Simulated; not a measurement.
# Tb2Sn2Au2, r2SCAN: a self-consistent calculation at fixed positions

Program: an electronic-structure code (development build), plane waves with its own PAW datasets. The cell is a known structure type with other elements put in, at an estimated volume. It was generated, and needn't be a real material.

## Input

Lengths are in Å, energies in eV and positions fractional. Keys for the starting density, mixing and convergence are left out.

```yaml
crystal:
  lattice:
    - [2.294323, 3.973881, 0.0]
    - [-2.294323, 3.973881, 0.0]
    - [0.0, 0.0, 7.49016]
  atoms:
    - { symbol: Tb, position: [0.0, 0.0, 0.02326] }
    - { symbol: Tb, position: [0.0, 0.0, 0.52326] }
    - { symbol: Sn, position: [0.6667, 0.6666, 0.8014] }
    - { symbol: Sn, position: [0.3334, 0.3333, 0.3014] }
    - { symbol: Au, position: [0.6667, 0.6666, 0.22] }
    - { symbol: Au, position: [0.3334, 0.3333, 0.72] }
kpoints:
  mp_grid: { grid: [5, 5, 3], shift: [0.0, 0.0, 0.0] }
magnetization:
  spin_polarized: false
scf:
  occupations: { method: fermi_dirac }
  lower_state_search: standard
hamiltonian:
  pseudopotentials: { kind: paw }
  xc: r2scan
basis:
  ecutwfc: 500
```

## Result

- Free energy: -58312.1686 eV per cell, -9718.6948 eV per atom (its zero depends on the PAW datasets)
- Energy extrapolated to zero smearing: -58312.0595 eV per cell
- Valence electrons: 104
- k-points at the start of the run: 24
- Spin: not polarised

Electrons near each atom are the smooth valence density's integral over a sphere (radii in Å: Tb 1.40, Sn 1.40, Au 1.40). The spheres may overlap, only waves up to 11 Å⁻¹ are summed, and the values aren't ionic charges.

| Atom | Electrons |
|---|---|
| Tb 1 | 16.80 |
| Tb 2 | 16.80 |
| Sn 3 | 12.47 |
| Sn 4 | 12.47 |
| Au 5 | 18.03 |
| Au 6 | 18.03 |

Long-wave Fourier components of the smooth valence density, as its integral over the cell times exp(-iG·r), in electrons:

| h k l | d, Å | Re | Im |
|---|---|---|---|
| 0 1 0 | 3.974 | 3.32 | -0.01 |
| 1 0 0 | 3.974 | 3.32 | 0.01 |
| 1 1 0 | 3.974 | 3.33 | 0.00 |
| 0 0 2 | 3.745 | -15.4 | -6.27 |
| 0 1 1 | 3.510 | 7.38 | 9.45 |
| 0 1 -1 | 3.510 | -7.38 | 9.44 |
| 1 0 1 | 3.510 | 7.38 | 9.44 |
| 1 0 -1 | 3.510 | -7.38 | 9.45 |
| 1 1 1 | 3.510 | -7.38 | -9.44 |
| 1 1 -1 | 3.510 | 7.38 | -9.44 |
| 0 1 2 | 2.725 | 36.4 | -6.77 |
| 0 1 -2 | 2.725 | 36.4 | 6.78 |
| 1 0 2 | 2.725 | 36.4 | -6.78 |
| 1 0 -2 | 2.725 | 36.4 | 6.77 |

This state isn't known to be the ground state.
